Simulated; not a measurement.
# S8Mo4, r2SCAN: a self-consistent calculation at fixed positions

Program: an electronic-structure code (development build), plane waves with its own PAW datasets. The cell is a crystal's, with a point defect. It was generated, and needn't be a real material.

## Input

Lengths are in Å, energies in eV and positions fractional. Keys for the starting density, mixing and convergence are left out.

```yaml
crystal:
  lattice:
    - [-0.016832, 4.902966, 4.933394]
    - [5.021647, -0.11634, 5.032903]
    - [4.897445, 4.878273, 0.007862]
  atoms:
    - { symbol: S, position: [0.60329, 0.650356, 0.634426] }
    - { symbol: S, position: [0.084457, 0.642626, 0.628638] }
    - { symbol: S, position: [0.617239, 0.636305, 0.099298] }
    - { symbol: S, position: [0.638685, 0.104294, 0.638034] }
    - { symbol: S, position: [0.090468, 0.144038, 0.145723] }
    - { symbol: S, position: [0.624243, 0.120058, 0.116167] }
    - { symbol: S, position: [0.137686, 0.135648, 0.603318] }
    - { symbol: S, position: [0.150828, 0.594973, 0.163551] }
    - { symbol: Mo, position: [0.379421, 0.385636, 0.402545] }
    - { symbol: Mo, position: [0.805035, 0.383101, 0.411145] }
    - { symbol: Mo, position: [0.397566, 0.42535, 0.794454] }
    - { symbol: Mo, position: [0.402812, 0.789088, 0.39785] }
kpoints:
  mp_grid: { grid: [3, 3, 3], shift: [0.5, 0.0, 0.0] }
magnetization:
  spin_polarized: false
scf:
  occupations: { method: methfessel_paxton, width: 0.2376 }
  lower_state_search: "off"
hamiltonian:
  pseudopotentials: { kind: paw }
  xc: r2scan
basis:
  ecutwfc: 500
```

## Result

- Free energy: -27123.0743 eV per cell, -2260.2562 eV per atom (its zero depends on the PAW datasets)
- Energy extrapolated to zero smearing: -27123.0652 eV per cell
- Valence electrons: 104
- k-points at the start of the run: 14
- Spin: not polarised

Electrons near each atom are the smooth valence density's integral over a sphere (radii in Å: S 1.32, Mo 1.40). The spheres may overlap, only waves up to 11 Å⁻¹ are summed, and the values aren't ionic charges.

| Atom | Electrons |
|---|---|
| S 1 | 5.73 |
| S 2 | 5.43 |
| S 3 | 5.45 |
| S 4 | 5.48 |
| S 5 | 5.13 |
| S 6 | 5.12 |
| S 7 | 5.23 |
| S 8 | 5.31 |
| Mo 9 | 12.71 |
| Mo 10 | 12.69 |
| Mo 11 | 12.78 |
| Mo 12 | 12.84 |

Long-wave Fourier components of the smooth valence density, as its integral over the cell times exp(-iG·r), in electrons:

| h k l | d, Å | Re | Im |
|---|---|---|---|
| 0 1 0 | 5.864 | -24.4 | -9.18 |
| 1 0 0 | 5.710 | -22.9 | -10.1 |
| 1 1 1 | 5.684 | -20.6 | 9.29 |
| 0 0 1 | 5.672 | -25.8 | -8.92 |
| 1 1 0 | 4.978 | 12.6 | 0.39 |
| 0 1 1 | 4.966 | 9.12 | 0.54 |
| 1 0 1 | 4.947 | 7.76 | 0.43 |
| 1 -1 0 | 3.555 | 3.35 | 6.76 |
| 1 2 1 | 3.553 | 2.77 | -3.13 |
| 0 1 -1 | 3.541 | 5.33 | 2.10 |
| 1 0 -1 | 3.479 | 3.70 | 3.21 |
| 2 1 1 | 3.478 | 1.93 | -6.47 |
| 1 1 2 | 3.456 | 2.04 | -2.22 |
| 0 2 1 | 3.040 | 10.4 | -7.02 |

This state isn't known to be the ground state.
